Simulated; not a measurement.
# Ba4As2, PBE: a self-consistent calculation at fixed positions

Program: an electronic-structure code (development build), plane waves with its own PAW datasets. The cell is strained, with displaced atoms. It was generated, and needn't be a real material.

## Input

Lengths are in Å, energies in eV and positions fractional. Keys for the starting density, mixing and convergence are left out.

```yaml
crystal:
  lattice:
    - [-0.013119, 5.088363, 0.036489]
    - [5.148646, -0.013119, -0.065731]
    - [2.678981, 2.475882, -8.586037]
  atoms:
    - { symbol: Ba, position: [0.495151, 0.024102, 0.979036] }
    - { symbol: Ba, position: [0.023274, 0.45686, 0.992332] }
    - { symbol: Ba, position: [0.300466, 0.342013, 0.36866] }
    - { symbol: Ba, position: [0.667416, 0.693631, 0.670689] }
    - { symbol: As, position: [0.154151, 0.150365, 0.743656] }
    - { symbol: As, position: [0.861733, 0.873529, 0.287067] }
kpoints:
  mp_grid: { grid: [4, 4, 2], shift: [0.0, 0.5, 0.0] }
magnetization:
  spin_polarized: false
scf:
  occupations: { method: fermi_dirac }
  lower_state_search: "off"
hamiltonian:
  pseudopotentials: { kind: paw }
  xc: pbe
basis:
  ecutwfc: 420
```

## Result

- Free energy: -33514.9835 eV per cell, -5585.8306 eV per atom (its zero depends on the PAW datasets)
- Energy extrapolated to zero smearing: -33514.9268 eV per cell
- Valence electrons: 70
- k-points at the start of the run: 16
- Spin: not polarised

Electrons near each atom are the smooth valence density's integral over a sphere (radii in Å: Ba 1.40, As 1.40). The spheres may overlap, only waves up to 11 Å⁻¹ are summed, and the values aren't ionic charges.

| Atom | Electrons |
|---|---|
| Ba 1 | 7.47 |
| Ba 2 | 7.46 |
| Ba 3 | 7.34 |
| Ba 4 | 7.38 |
| As 5 | 14.06 |
| As 6 | 13.92 |

Long-wave Fourier components of the smooth valence density, as its integral over the cell times exp(-iG·r), in electrons:

| h k l | d, Å | Re | Im |
|---|---|---|---|
| 0 0 1 | 8.569 | 3.33 | 3.08 |
| 0 1 1 | 4.965 | 11.6 | -3.76 |
| 1 0 0 | 4.897 | 10.4 | -2.41 |
| 0 1 0 | 4.895 | 11.0 | -3.31 |
| 1 0 1 | 4.859 | 11.6 | -4.17 |
| 0 0 2 | 4.284 | -15.6 | 7.47 |
| 0 1 2 | 3.874 | -9.33 | 0.45 |
| 1 0 -1 | 3.827 | -11.1 | 0.71 |
| 0 1 -1 | 3.776 | -10.3 | -2.78 |
| 1 0 2 | 3.773 | -8.37 | 1.45 |
| 1 -1 0 | 3.627 | 23.1 | 3.50 |
| 1 1 1 | 3.610 | 22.1 | -7.05 |
| 1 -1 -1 | 3.375 | -16.6 | -0.57 |
| 1 1 2 | 3.336 | -13.2 | 0.03 |

This state isn't known to be the ground state.
